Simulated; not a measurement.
# NSe2Cl6Zn, PBE: a self-consistent calculation at fixed positions

Program: an electronic-structure code (development build), plane waves with its own PAW datasets. The cell is a known structure type with other elements put in, at an estimated volume. It was generated, and needn't be a real material.

## Input

Lengths are in Å, energies in eV and positions fractional. Keys for the starting density, mixing and convergence are left out.

```yaml
crystal:
  lattice:
    - [0.0, 0.0, 7.034119]
    - [4.625903, -3.967761, 3.51706]
    - [4.625903, 3.967761, -3.51706]
  atoms:
    - { symbol: "N", position: [0.0, 0.5, 0.5] }
    - { symbol: Se, position: [0.1834, 0.3166, 0.6834] }
    - { symbol: Se, position: [0.8166, 0.6834, 0.3166] }
    - { symbol: Cl, position: [0.2947, 0.7053, 0.2947] }
    - { symbol: Cl, position: [0.7053, 0.2947, 0.7053] }
    - { symbol: Zn, position: [0.0, 0.0, 0.0] }
    - { symbol: Cl, position: [0.2389, 0.1778, 0.1778] }
    - { symbol: Cl, position: [0.2389, 0.8222, 0.8222] }
    - { symbol: Cl, position: [0.7611, 0.1778, 0.1778] }
    - { symbol: Cl, position: [0.7611, 0.8222, 0.8222] }
kpoints:
  mp_grid: { grid: [4, 3, 3], shift: [0.0, 0.5, 0.5] }
magnetization:
  spin_polarized: false
scf:
  occupations: { method: fermi_dirac }
  lower_state_search: "off"
hamiltonian:
  pseudopotentials: { kind: paw }
  xc: pbe
basis:
  ecutwfc: 420
```

## Result

- Free energy: -21114.6362 eV per cell, -2111.4636 eV per atom (its zero depends on the PAW datasets)
- Energy extrapolated to zero smearing: -21114.3927 eV per cell
- Valence electrons: 91
- k-points at the start of the run: 14
- Spin: not polarised

Electrons near each atom are the smooth valence density's integral over a sphere (radii in Å: N 1.02, Se 1.40, Cl 1.28, Zn 1.40). The spheres may overlap, only waves up to 11 Å⁻¹ are summed, and the values aren't ionic charges.

| Atom | Electrons |
|---|---|
| N 1 | 6.21 |
| Se 2 | 16.00 |
| Se 3 | 16.00 |
| Cl 4 | 6.06 |
| Cl 5 | 6.06 |
| Zn 6 | 11.53 |
| Cl 7 | 6.10 |
| Cl 8 | 6.10 |
| Cl 9 | 6.10 |
| Cl 10 | 6.10 |

Long-wave Fourier components of the smooth valence density, as its integral over the cell times exp(-iG·r), in electrons:

| h k l | d, Å | Re | Im |
|---|---|---|---|
| 0 0 1 | 6.023 | 1.84 | 0.00 |
| 0 1 0 | 6.023 | 1.84 | 0.00 |
| 1 0 -1 | 5.599 | -9.40 | 0.00 |
| 1 1 0 | 5.599 | -9.40 | 0.00 |
| 1 0 0 | 5.264 | 24.2 | 0.00 |
| 1 1 -1 | 5.264 | 24.2 | 0.00 |
| 0 1 1 | 4.626 | 37.7 | 0.00 |
| 0 1 -1 | 3.968 | 7.57 | 0.00 |
| 2 1 -1 | 3.517 | 27.7 | 0.00 |
| 1 2 0 | 3.475 | 19.1 | 0.00 |
| 1 0 -2 | 3.475 | 19.1 | 0.00 |
| 1 1 1 | 3.475 | 19.1 | 0.00 |
| 1 -1 -1 | 3.475 | 19.1 | 0.00 |
| 1 2 -1 | 3.237 | 14.1 | 0.00 |

This state isn't known to be the ground state.
